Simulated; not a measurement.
# Tb2Cr2O8, r2SCAN: a self-consistent calculation at fixed positions

Program: an electronic-structure code (development build), plane waves with its own PAW datasets. The cell is a known structure type with other elements put in, at an estimated volume. It was generated, and needn't be a real material.

## Input

Lengths are in Å, energies in eV and positions fractional. Keys for the starting density, mixing and convergence are left out.

```yaml
crystal:
  lattice:
    - [-3.574936, 3.574936, 3.132956]
    - [3.574936, -3.574936, 3.132956]
    - [3.574936, 3.574936, -3.132956]
  atoms:
    - { symbol: Tb, position: [0.0, 0.0, 0.0] }
    - { symbol: Tb, position: [0.75, 0.25, 0.5] }
    - { symbol: Cr, position: [0.5, 0.5, 0.0] }
    - { symbol: Cr, position: [0.25, 0.75, 0.5] }
    - { symbol: O, position: [0.514, 0.332, 0.182] }
    - { symbol: O, position: [0.082, 0.4, 0.318] }
    - { symbol: O, position: [0.15, 0.332, 0.818] }
    - { symbol: O, position: [0.082, 0.764, 0.682] }
    - { symbol: O, position: [0.236, 0.918, 0.318] }
    - { symbol: O, position: [0.668, 0.486, 0.818] }
    - { symbol: O, position: [0.6, 0.918, 0.682] }
    - { symbol: O, position: [0.668, 0.85, 0.182] }
kpoints:
  mp_grid: { grid: [4, 4, 4], shift: [0.5, 0.5, 0.5] }
magnetization:
  spin_polarized: false
scf:
  occupations: { method: fermi_dirac, width: 0.0564 }
  lower_state_search: standard
hamiltonian:
  pseudopotentials: { kind: paw }
  xc: r2scan
basis:
  ecutwfc: 500
```

## Result

- Free energy: -31228.4161 eV per cell, -2602.3680 eV per atom (its zero depends on the PAW datasets)
- Energy extrapolated to zero smearing: -31228.3429 eV per cell
- Valence electrons: 114
- k-points at the start of the run: 32 (the crystal's symmetry wasn't imposed)
- Spin: not polarised

Electrons near each atom are the smooth valence density's integral over a sphere (radii in Å: Tb 1.40, Cr 1.40, O 0.95). The spheres may overlap, only waves up to 11 Å⁻¹ are summed, and the values aren't ionic charges.

| Atom | Electrons |
|---|---|
| Tb 1 | 16.79 |
| Tb 2 | 16.79 |
| Cr 3 | 16.46 |
| Cr 4 | 16.46 |
| O 5 | 5.77 |
| O 6 | 5.77 |
| O 7 | 5.77 |
| O 8 | 5.77 |
| O 9 | 5.77 |
| O 10 | 5.77 |
| O 11 | 5.77 |
| O 12 | 5.77 |

Long-wave Fourier components of the smooth valence density, as its integral over the cell times exp(-iG·r), in electrons:

| h k l | d, Å | Re | Im |
|---|---|---|---|
| 0 1 0 | 4.712 | 1.48 | -1.48 |
| 0 1 -1 | 4.712 | 1.50 | 1.50 |
| 1 0 0 | 4.712 | 1.50 | 1.50 |
| 1 0 -1 | 4.712 | 1.48 | -1.48 |
| 1 -1 1 | 3.575 | 52.9 | 0.00 |
| 1 -1 -1 | 3.575 | 53.0 | 0.00 |
| 1 1 -1 | 3.133 | 0.00 | 0.04 |
| 0 1 1 | 2.848 | -4.77 | -4.77 |
| 0 1 -2 | 2.848 | -4.79 | 4.79 |
| 1 0 1 | 2.848 | -4.79 | 4.79 |
| 1 0 -2 | 2.848 | -4.77 | -4.77 |
| 1 -2 0 | 2.848 | -4.77 | 4.77 |
| 1 -2 1 | 2.848 | -4.79 | -4.79 |
| 2 -1 0 | 2.848 | -4.79 | 4.79 |

This state isn't known to be the ground state.
